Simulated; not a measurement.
# Ir3B2Ce, r2SCAN: a self-consistent calculation at fixed positions

Program: an electronic-structure code (development build), plane waves with its own PAW datasets. The cell is disordered. It was generated, and needn't be a real material.

## Input

Lengths are in Å, energies in eV and positions fractional. Keys for the starting density, mixing and convergence are left out.

```yaml
crystal:
  lattice:
    - [5.498932, -0.153465, -0.505607]
    - [0.415179, 3.565644, 0.023107]
    - [-0.492071, 0.03674, 4.773708]
  atoms:
    - { symbol: Ir, position: [0.154113, 0.22922, 0.174551] }
    - { symbol: Ir, position: [0.266756, 0.713688, 0.549636] }
    - { symbol: Ir, position: [0.485632, 0.185573, 0.874849] }
    - { symbol: B, position: [0.084341, 0.261099, 0.708758] }
    - { symbol: B, position: [0.797655, 0.531573, 0.985559] }
    - { symbol: Ce, position: [0.736794, 0.89977, 0.429951] }
kpoints:
  mp_grid: { grid: [4, 5, 4], shift: [0.0, 0.5, 0.0] }
magnetization:
  spin_polarized: false
scf:
  occupations: { method: gaussian, width: 0.0418 }
  lower_state_search: standard
hamiltonian:
  pseudopotentials: { kind: paw }
  xc: r2scan
basis:
  ecutwfc: 500
```

## Result

- Free energy: -42747.7318 eV per cell, -7124.6220 eV per atom (its zero depends on the PAW datasets)
- Energy extrapolated to zero smearing: -42747.7285 eV per cell
- Valence electrons: 69
- k-points at the start of the run: 42
- Spin: not polarised

Electrons near each atom are the smooth valence density's integral over a sphere (radii in Å: Ir 1.40, B 1.15, Ce 1.40). The spheres may overlap, only waves up to 11 Å⁻¹ are summed, and the values aren't ionic charges.

| Atom | Electrons |
|---|---|
| Ir 1 | 16.20 |
| Ir 2 | 16.40 |
| Ir 3 | 16.33 |
| B 4 | 2.95 |
| B 5 | 2.64 |
| Ce 6 | 9.49 |

Long-wave Fourier components of the smooth valence density, as its integral over the cell times exp(-iG·r), in electrons:

| h k l | d, Å | Re | Im |
|---|---|---|---|
| 1 0 0 | 5.399 | -5.60 | -17.5 |
| 0 0 1 | 4.708 | -2.58 | 0.63 |
| 1 0 -1 | 3.948 | -2.74 | 15.8 |
| 0 1 0 | 3.575 | 6.47 | -8.68 |
| 1 0 1 | 3.249 | -4.39 | -9.38 |
| 1 1 0 | 3.111 | -6.87 | 4.75 |
| 0 1 1 | 2.874 | -1.83 | -21.7 |
| 1 -1 0 | 2.866 | -0.92 | 1.91 |
| 0 1 -1 | 2.821 | 3.79 | -19.9 |
| 1 1 -1 | 2.717 | -3.57 | -7.55 |
| 2 0 0 | 2.699 | -6.97 | -5.78 |
| 1 -1 -1 | 2.588 | -1.29 | 0.94 |
| 2 0 -1 | 2.567 | 22.0 | -10.7 |
| 1 1 1 | 2.489 | -19.7 | 4.28 |

This state isn't known to be the ground state.
